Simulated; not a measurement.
# Fe4As4S4, a composed functional: a self-consistent calculation at fixed positions

Program: an electronic-structure code (development build), plane waves with its own PAW datasets. The cell matches entry 2104752 of the Crystallography Open Database, at 0.984 times its volume per atom.

## Input

Lengths are in Å, energies in eV and positions fractional. Keys for the starting density, mixing and convergence are left out.

```yaml
crystal:
  lattice:
    - [5.712873, 0.0, 0.0]
    - [0.0, 5.639714, 0.0]
    - [-2.174068, 0.0, 5.330056]
  atoms:
    - { symbol: Fe, position: [0.272, 0.0, 0.289] }
    - { symbol: Fe, position: [0.728, 0.0, 0.711] }
    - { symbol: Fe, position: [0.275, 0.502, 0.787] }
    - { symbol: Fe, position: [0.725, 0.498, 0.213] }
    - { symbol: As, position: [0.154, 0.371, 0.363] }
    - { symbol: As, position: [0.846, 0.629, 0.637] }
    - { symbol: As, position: [0.155, 0.129, 0.863] }
    - { symbol: As, position: [0.845, 0.871, 0.137] }
    - { symbol: S, position: [0.346, 0.63, 0.175] }
    - { symbol: S, position: [0.654, 0.37, 0.825] }
    - { symbol: S, position: [0.343, 0.869, 0.675] }
    - { symbol: S, position: [0.657, 0.131, 0.325] }
kpoints:
  mp_grid: { grid: [4, 3, 4], shift: [0.0, 0.5, 0.5] }
magnetization:
  spin_polarized: false
scf:
  occupations: { method: fermi_dirac }
  lower_state_search: "off"
hamiltonian:
  pseudopotentials: { kind: paw }
  xc: { exchange: r2scan, correlation: pbesol }
total_charge: -1
basis:
  ecutwfc: 500
```

## Result

- Free energy: -41065.0099 eV per cell, -3422.0842 eV per atom (its zero depends on the PAW datasets)
- Energy extrapolated to zero smearing: -41064.9301 eV per cell
- Valence electrons: 149
- k-points at the start of the run: 24
- Spin: not polarised

Electrons near each atom are the smooth valence density's integral over a sphere (radii in Å: Fe 1.40, As 1.40, S 1.32). The spheres may overlap, only waves up to 11 Å⁻¹ are summed, and the values aren't ionic charges.

| Atom | Electrons |
|---|---|
| Fe 1 | 16.53 |
| Fe 2 | 16.53 |
| Fe 3 | 16.57 |
| Fe 4 | 16.57 |
| As 5 | 14.45 |
| As 6 | 14.45 |
| As 7 | 14.44 |
| As 8 | 14.44 |
| S 9 | 5.71 |
| S 10 | 5.71 |
| S 11 | 5.71 |
| S 12 | 5.71 |

Long-wave Fourier components of the smooth valence density, as its integral over the cell times exp(-iG·r), in electrons:

| h k l | d, Å | Re | Im |
|---|---|---|---|
| 0 1 0 | 5.640 | -0.04 | 0.00 |
| 0 0 1 | 5.330 | -0.35 | 0.00 |
| 1 0 0 | 5.290 | 10.7 | 0.00 |
| 1 0 -1 | 4.759 | -0.37 | 0.00 |
| 0 1 1 | 3.874 | 3.73 | 0.00 |
| 0 1 -1 | 3.874 | 4.43 | 0.00 |
| 1 1 0 | 3.858 | -18.2 | 0.00 |
| 1 -1 0 | 3.858 | 19.2 | 0.00 |
| 1 1 -1 | 3.637 | 38.2 | 0.00 |
| 1 -1 -1 | 3.637 | 38.1 | 0.00 |
| 1 0 1 | 3.199 | -0.06 | 0.00 |
| 1 0 -2 | 2.852 | -40.0 | 0.00 |
| 2 0 -1 | 2.833 | 1.06 | 0.00 |
| 0 2 0 | 2.820 | 41.8 | 0.00 |

This state isn't known to be the ground state.
